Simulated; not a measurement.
# Mg2Pr2, PBE: a self-consistent calculation at fixed positions

Program: an electronic-structure code (development build), plane waves with its own PAW datasets. The cell is strained, with displaced atoms. It was generated, and needn't be a real material.

## Input

Lengths are in Å, energies in eV and positions fractional. Keys for the starting density, mixing and convergence are left out.

```yaml
crystal:
  lattice:
    - [3.759717, 0.046337, -3.79038]
    - [0.039841, 3.778333, -0.006496]
    - [3.738343, 0.033345, 3.769006]
  atoms:
    - { symbol: Mg, position: [0.986357, 0.994103, 0.997958] }
    - { symbol: Mg, position: [0.490948, 0.995519, 0.508985] }
    - { symbol: Pr, position: [0.984066, 0.505525, 0.503073] }
    - { symbol: Pr, position: [0.503794, 0.497907, 0.004841] }
kpoints:
  mp_grid: { grid: [4, 5, 4], shift: [0.5, 0.0, 0.0] }
magnetization:
  spin_polarized: false
scf:
  occupations: { method: fermi_dirac }
  lower_state_search: "off"
hamiltonian:
  pseudopotentials: { kind: paw }
  xc: pbe
basis:
  ecutwfc: 420
```

## Result

- Free energy: -17715.6108 eV per cell, -4428.9027 eV per atom (its zero depends on the PAW datasets)
- Energy extrapolated to zero smearing: -17715.1612 eV per cell
- Valence electrons: 46
- k-points at the start of the run: 40
- Spin: not polarised

Electrons near each atom are the smooth valence density's integral over a sphere (radii in Å: Mg 1.40, Pr 1.40). The spheres may overlap, only waves up to 11 Å⁻¹ are summed, and the values aren't ionic charges.

| Atom | Electrons |
|---|---|
| Mg 1 | 9.03 |
| Mg 2 | 9.03 |
| Pr 3 | 10.46 |
| Pr 4 | 10.46 |

Long-wave Fourier components of the smooth valence density, as its integral over the cell times exp(-iG·r), in electrons:

| h k l | d, Å | Re | Im |
|---|---|---|---|
| 1 0 0 | 5.338 | -0.06 | 1.46 |
| 0 0 1 | 5.308 | 0.01 | 0.50 |
| 1 0 -1 | 3.780 | 0.97 | 0.54 |
| 0 1 0 | 3.778 | 0.99 | 0.68 |
| 1 0 1 | 3.748 | 1.07 | 0.58 |
| 1 1 0 | 3.109 | -0.02 | -0.17 |
| 0 1 1 | 3.096 | -0.01 | 0.34 |
| 0 1 -1 | 3.060 | 0.03 | -0.77 |
| 1 -1 0 | 3.059 | 0.04 | -0.83 |
| 1 1 1 | 2.689 | 22.7 | 1.13 |
| 1 1 -1 | 2.676 | 22.6 | 2.17 |
| 2 0 0 | 2.669 | 22.4 | 2.60 |
| 1 -1 -1 | 2.667 | 22.6 | 1.49 |
| 0 0 2 | 2.654 | 22.5 | -1.04 |

This state isn't known to be the ground state.
